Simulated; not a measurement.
# Ag2Nd2Zn2Se6, PBE: a self-consistent calculation at fixed positions

Program: an electronic-structure code (development build), plane waves with its own PAW datasets. The cell is a known structure type with other elements put in, then strained and with its atoms displaced. It was generated, and needn't be a real material.

## Input

Lengths are in Å, energies in eV and positions fractional. Keys for the starting density, mixing and convergence are left out.

```yaml
crystal:
  lattice:
    - [4.168944, -0.064663, -0.047009]
    - [2.205004, -7.470528, 0.312566]
    - [0.124778, 0.478575, -10.982948]
  atoms:
    - { symbol: Ag, position: [0.764565, 0.503539, 0.737196] }
    - { symbol: Ag, position: [0.262322, 0.503193, 0.248918] }
    - { symbol: Nd, position: [0.968272, 0.008067, 0.004988] }
    - { symbol: Nd, position: [0.019616, 0.98756, 0.501564] }
    - { symbol: Zn, position: [0.406612, 0.086188, 0.763616] }
    - { symbol: Zn, position: [0.522791, 0.933078, 0.245146] }
    - { symbol: Se, position: [0.327247, 0.25731, 0.91789] }
    - { symbol: Se, position: [0.599537, 0.78394, 0.446207] }
    - { symbol: Se, position: [0.602245, 0.738843, 0.052558] }
    - { symbol: Se, position: [0.433062, 0.264914, 0.57481] }
    - { symbol: Se, position: [0.077727, 0.881845, 0.739846] }
    - { symbol: Se, position: [0.964822, 0.110431, 0.233654] }
kpoints:
  mp_grid: { grid: [5, 3, 2], shift: [0.5, 0.0, 0.5] }
magnetization:
  spin_polarized: false
scf:
  occupations: { method: fermi_dirac }
  lower_state_search: "off"
hamiltonian:
  pseudopotentials: { kind: paw }
  xc: pbe
basis:
  ecutwfc: 420
```

## Result

- Free energy: -69299.7147 eV per cell, -5774.9762 eV per atom (its zero depends on the PAW datasets)
- Energy extrapolated to zero smearing: -69299.0693 eV per cell
- Valence electrons: 186
- k-points at the start of the run: 15
- Spin: not polarised

Electrons near each atom are the smooth valence density's integral over a sphere (radii in Å: Ag 1.40, Nd 1.40, Zn 1.40, Se 1.40). The spheres may overlap, only waves up to 11 Å⁻¹ are summed, and the values aren't ionic charges.

| Atom | Electrons |
|---|---|
| Ag 1 | 17.70 |
| Ag 2 | 17.70 |
| Nd 3 | 11.56 |
| Nd 4 | 11.70 |
| Zn 5 | 11.75 |
| Zn 6 | 11.36 |
| Se 7 | 15.31 |
| Se 8 | 15.20 |
| Se 9 | 15.00 |
| Se 10 | 14.98 |
| Se 11 | 15.09 |
| Se 12 | 15.20 |

Long-wave Fourier components of the smooth valence density, as its integral over the cell times exp(-iG·r), in electrons:

| h k l | d, Å | Re | Im |
|---|---|---|---|
| 0 0 1 | 10.948 | 0.30 | 4.21 |
| 0 1 0 | 7.413 | 30.9 | 0.12 |
| 0 1 -1 | 6.409 | -14.5 | 0.07 |
| 0 1 1 | 5.899 | 13.5 | -5.54 |
| 0 0 2 | 5.474 | -22.3 | -6.43 |
| 0 1 -2 | 4.604 | 12.1 | 3.76 |
| 0 1 2 | 4.227 | 13.8 | 8.12 |
| 1 1 0 | 4.046 | -9.33 | -5.45 |
| 1 0 0 | 3.977 | -14.4 | -7.92 |
| 1 0 1 | 3.796 | 3.37 | -2.02 |
| 1 1 -1 | 3.796 | -7.43 | -0.73 |
| 1 1 1 | 3.795 | -0.76 | -9.50 |
| 0 2 0 | 3.707 | 11.1 | 4.96 |
| 1 0 -1 | 3.682 | 5.65 | -4.40 |

This state isn't known to be the ground state.
